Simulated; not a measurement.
# Ru2Ti2, a composed functional: a self-consistent calculation at fixed positions

Program: an electronic-structure code (development build), plane waves with its own PAW datasets. The cell is a crystal's, with a point defect. It was generated, and needn't be a real material.

## Input

Lengths are in Å, energies in eV and positions fractional. Keys for the starting density, mixing and convergence are left out.

```yaml
crystal:
  lattice:
    - [3.067931, -0.004057, -3.109004]
    - [-0.002991, 3.062727, 0.001066]
    - [3.037386, -0.001926, 3.078459]
  atoms:
    - { symbol: Ru, position: [0.980403, 0.99333, 0.007671] }
    - { symbol: Ti, position: [0.488947, 0.0036, 0.510027] }
    - { symbol: Ru, position: [0.999725, 0.511645, 0.442425] }
    - { symbol: Ti, position: [0.486609, 0.484356, 0.972947] }
kpoints:
  mp_grid: { grid: [4, 6, 4], shift: [0.5, 0.5, 0.0] }
magnetization:
  spin_polarized: false
scf:
  occupations: { method: gaussian, width: 0.0558 }
  lower_state_search: "off"
hamiltonian:
  pseudopotentials: { kind: paw }
  xc:
    exchange: { pbe: { weight: 1.0, kappa: 1.195, mu: 0.2798 } }
    correlation: { pbe: { weight: 1.0, beta: 0.0451 } }
basis:
  ecutwfc: 420
```

## Result

- Free energy: -16923.3005 eV per cell, -4230.8251 eV per atom (its zero depends on the PAW datasets)
- Energy extrapolated to zero smearing: -16923.2963 eV per cell
- Valence electrons: 56
- k-points at the start of the run: 48
- Spin: not polarised

Electrons near each atom are the smooth valence density's integral over a sphere (radii in Å: Ru 1.40, Ti 1.40). The spheres may overlap, only waves up to 11 Å⁻¹ are summed, and the values aren't ionic charges.

| Atom | Electrons |
|---|---|
| Ru 1 | 15.45 |
| Ti 2 | 11.27 |
| Ru 3 | 15.44 |
| Ti 4 | 11.29 |

Long-wave Fourier components of the smooth valence density, as its integral over the cell times exp(-iG·r), in electrons:

| h k l | d, Å | Re | Im |
|---|---|---|---|
| 1 0 0 | 4.367 | 6.28 | 0.12 |
| 0 0 1 | 4.324 | 0.67 | -2.83 |
| 1 0 -1 | 3.094 | 0.45 | 6.86 |
| 0 1 0 | 3.063 | 0.06 | 0.24 |
| 1 0 1 | 3.053 | 0.85 | -4.58 |
| 1 -1 0 | 2.510 | 0.02 | -0.61 |
| 1 1 0 | 2.505 | -0.19 | 2.73 |
| 0 1 -1 | 2.500 | 2.81 | -2.47 |
| 0 1 1 | 2.498 | 3.46 | 1.11 |
| 2 0 0 | 2.184 | 23.6 | 3.27 |
| 1 -1 -1 | 2.177 | 23.4 | -1.16 |
| 1 1 -1 | 2.176 | 23.0 | -0.71 |
| 1 -1 1 | 2.164 | 23.0 | 3.95 |
| 0 0 2 | 2.162 | 21.7 | 4.81 |

This state isn't known to be the ground state.
